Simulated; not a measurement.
# Pr4Cu4S8, PBE +U: a self-consistent calculation at fixed positions

Program: an electronic-structure code (development build), plane waves with its own PAW datasets. The cell is a slab in vacuum. It was generated, and needn't be a real material.

## Input

Lengths are in Å, energies in eV and positions fractional. Keys for the starting density, mixing and convergence are left out.

```yaml
crystal:
  lattice:
    - [7.228689, 0.0, 0.0]
    - [-0.159421, 7.045909, 0.0]
    - [0.0, 0.0, 19.820839]
  atoms:
    - { symbol: Pr, position: [0.042672, 0.134696, 0.089307], spin: 2.0 }
    - { symbol: Pr, position: [0.554819, 0.199517, 0.234942], spin: 2.0 }
    - { symbol: Pr, position: [0.955686, 0.672699, 0.226255], spin: 2.0 }
    - { symbol: Pr, position: [0.456549, 0.662393, 0.101372], spin: 2.0 }
    - { symbol: Cu, position: [0.164301, 0.303876, 0.307311], spin: 1.0 }
    - { symbol: Cu, position: [0.644952, 0.041001, 0.031288], spin: 1.0 }
    - { symbol: Cu, position: [0.840423, 0.549215, 0.032686], spin: 1.0 }
    - { symbol: Cu, position: [0.319588, 0.780882, 0.303776], spin: 1.0 }
    - { symbol: S, position: [0.60744, 0.559473, 0.303413] }
    - { symbol: S, position: [0.124084, 0.757274, 0.034704] }
    - { symbol: S, position: [0.395562, 0.260077, 0.029252] }
    - { symbol: S, position: [0.87235, 0.04881, 0.303845] }
    - { symbol: S, position: [0.221298, 0.409813, 0.19217] }
    - { symbol: S, position: [0.709558, 0.93846, 0.134164] }
    - { symbol: S, position: [0.77546, 0.413149, 0.133199] }
    - { symbol: S, position: [0.268151, 0.888724, 0.201556] }
kpoints:
  mp_grid: { grid: [3, 3, 1], shift: [0.0, 0.5, 0.0] }
magnetization:
  spin_polarized: true
scf:
  occupations: { method: fermi_dirac }
hamiltonian:
  pseudopotentials: { kind: paw }
  xc: pbe
  hubbard:
    sites:
      - { species: Cu, l: d, u_eff: 1.66 }
      - { species: Pr, l: f, u_eff: 6.99 }
    projectors: all-electron-ortho-atomic
basis:
  ecutwfc: 420
```

## Result

- Free energy: -61463.3293 eV per cell, -3841.4581 eV per atom (its zero depends on the PAW datasets)
- Energy extrapolated to zero smearing: -61463.3206 eV per cell
- Valence electrons: 176
- k-points at the start of the run: 5
- Spin: collinear
- Total spin moment of the cell: about 8.0 μB

Electrons near each atom are the smooth valence density's integral over a sphere (radii in Å: Pr 1.40, Cu 1.40, S 1.32). The spheres may overlap, only waves up to 11 Å⁻¹ are summed, and the values aren't ionic charges. The spin moments are the program's own, from other spheres that don't overlap.

| Atom | Electrons | Spin moment, μB |
|---|---|---|
| Pr 1 | 10.22 | 1.98 |
| Pr 2 | 10.24 | 1.98 |
| Pr 3 | 10.27 | 1.95 |
| Pr 4 | 10.28 | 1.95 |
| Cu 5 | 18.06 | -0.01 |
| Cu 6 | 18.39 | -0.01 |
| Cu 7 | 18.27 | -0.01 |
| Cu 8 | 18.27 | -0.01 |
| S 9 | 5.17 | -0.02 |
| S 10 | 5.24 | -0.02 |
| S 11 | 5.19 | -0.02 |
| S 12 | 5.13 | -0.02 |
| S 13 | 5.35 | -0.02 |
| S 14 | 5.45 | -0.02 |
| S 15 | 5.41 | -0.02 |
| S 16 | 5.43 | -0.02 |

Long-wave Fourier components of the smooth valence density, as its integral over the cell times exp(-iG·r), in electrons:

| h k l | d, Å | Re | Im |
|---|---|---|---|
| 0 0 1 | 19.821 | 67.4 | -116 |
| 0 0 2 | 9.910 | -17.0 | -33.6 |
| 1 0 0 | 7.227 | -0.58 | -1.46 |
| 0 1 0 | 7.046 | -2.44 | 2.13 |
| 1 0 1 | 6.790 | -18.8 | 29.0 |
| 1 0 -1 | 6.790 | 15.6 | 29.7 |
| 0 1 1 | 6.639 | 3.87 | 4.79 |
| 0 1 -1 | 6.639 | 0.05 | -2.13 |
| 0 0 3 | 6.607 | 48.0 | -3.98 |
| 1 0 2 | 5.839 | 23.0 | 38.4 |
| 1 0 -2 | 5.839 | -25.4 | 36.4 |
| 0 1 2 | 5.742 | 6.78 | -2.37 |
| 0 1 -2 | 5.742 | 2.29 | 0.27 |
| 1 -1 0 | 5.103 | -18.3 | 6.59 |

This state isn't known to be the ground state. An open f shell has many self-consistent states, and a run often ends in a higher one.
